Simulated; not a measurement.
# Si2S2, r2SCAN: a self-consistent calculation at fixed positions

Program: an electronic-structure code (development build), plane waves with its own PAW datasets. The cell is a known structure type with other elements put in, then strained and with its atoms displaced. It was generated, and needn't be a real material.

## Input

Lengths are in Å, energies in eV and positions fractional. Keys for the starting density, mixing and convergence are left out.

```yaml
crystal:
  lattice:
    - [4.002575, -0.009868, 0.039011]
    - [-2.009833, 3.450158, -0.010011]
    - [0.063108, 0.017735, 6.401367]
  atoms:
    - { symbol: Si, position: [0.329777, 0.658926, 0.999304] }
    - { symbol: Si, position: [0.663435, 0.323353, 0.499096] }
    - { symbol: S, position: [0.328236, 0.658426, 0.388983] }
    - { symbol: S, position: [0.656463, 0.324331, 0.883709] }
kpoints:
  mp_grid: { grid: [5, 5, 3], shift: [0.0, 0.5, 0.0] }
magnetization:
  spin_polarized: false
scf:
  occupations: { method: fermi_dirac }
  lower_state_search: "off"
hamiltonian:
  pseudopotentials: { kind: paw }
  xc: r2scan
basis:
  ecutwfc: 500
```

## Result

- Free energy: -3087.6517 eV per cell, -771.9129 eV per atom (its zero depends on the PAW datasets)
- Energy extrapolated to zero smearing: -3087.6317 eV per cell
- Valence electrons: 20
- k-points at the start of the run: 38
- Spin: not polarised

Electrons near each atom are the smooth valence density's integral over a sphere (radii in Å: Si 1.40, S 1.32). The spheres may overlap, only waves up to 11 Å⁻¹ are summed, and the values aren't ionic charges.

| Atom | Electrons |
|---|---|
| Si 1 | 3.09 |
| Si 2 | 3.13 |
| S 3 | 5.38 |
| S 4 | 5.38 |

Long-wave Fourier components of the smooth valence density, as the integral over the cell of the density times exp(-iG·r), in electrons:

| h k l | d, Å | Re | Im |
|---|---|---|---|
| 0 0 1 | 6.400 | -0.11 | 0.12 |
| 1 -1 0 | 3.468 | -4.57 | 0.06 |
| 1 0 0 | 3.453 | -4.68 | -0.20 |
| 0 1 0 | 3.445 | -4.54 | -0.25 |
| 0 0 2 | 3.200 | 3.17 | 5.77 |
| 1 -1 1 | 3.068 | 3.15 | -1.79 |
| 1 0 1 | 3.064 | -3.12 | 1.48 |
| 0 1 1 | 3.041 | 3.14 | -1.56 |
| 1 -1 -1 | 3.031 | -2.97 | -1.69 |
| 0 1 -1 | 3.026 | -2.88 | -1.82 |
| 1 0 -1 | 3.014 | 2.86 | 1.83 |
| 1 0 2 | 2.371 | -0.58 | -1.64 |
| 1 -1 2 | 2.369 | -0.62 | -1.34 |
| 0 1 2 | 2.351 | -0.52 | -1.38 |

This state isn't known to be the ground state.
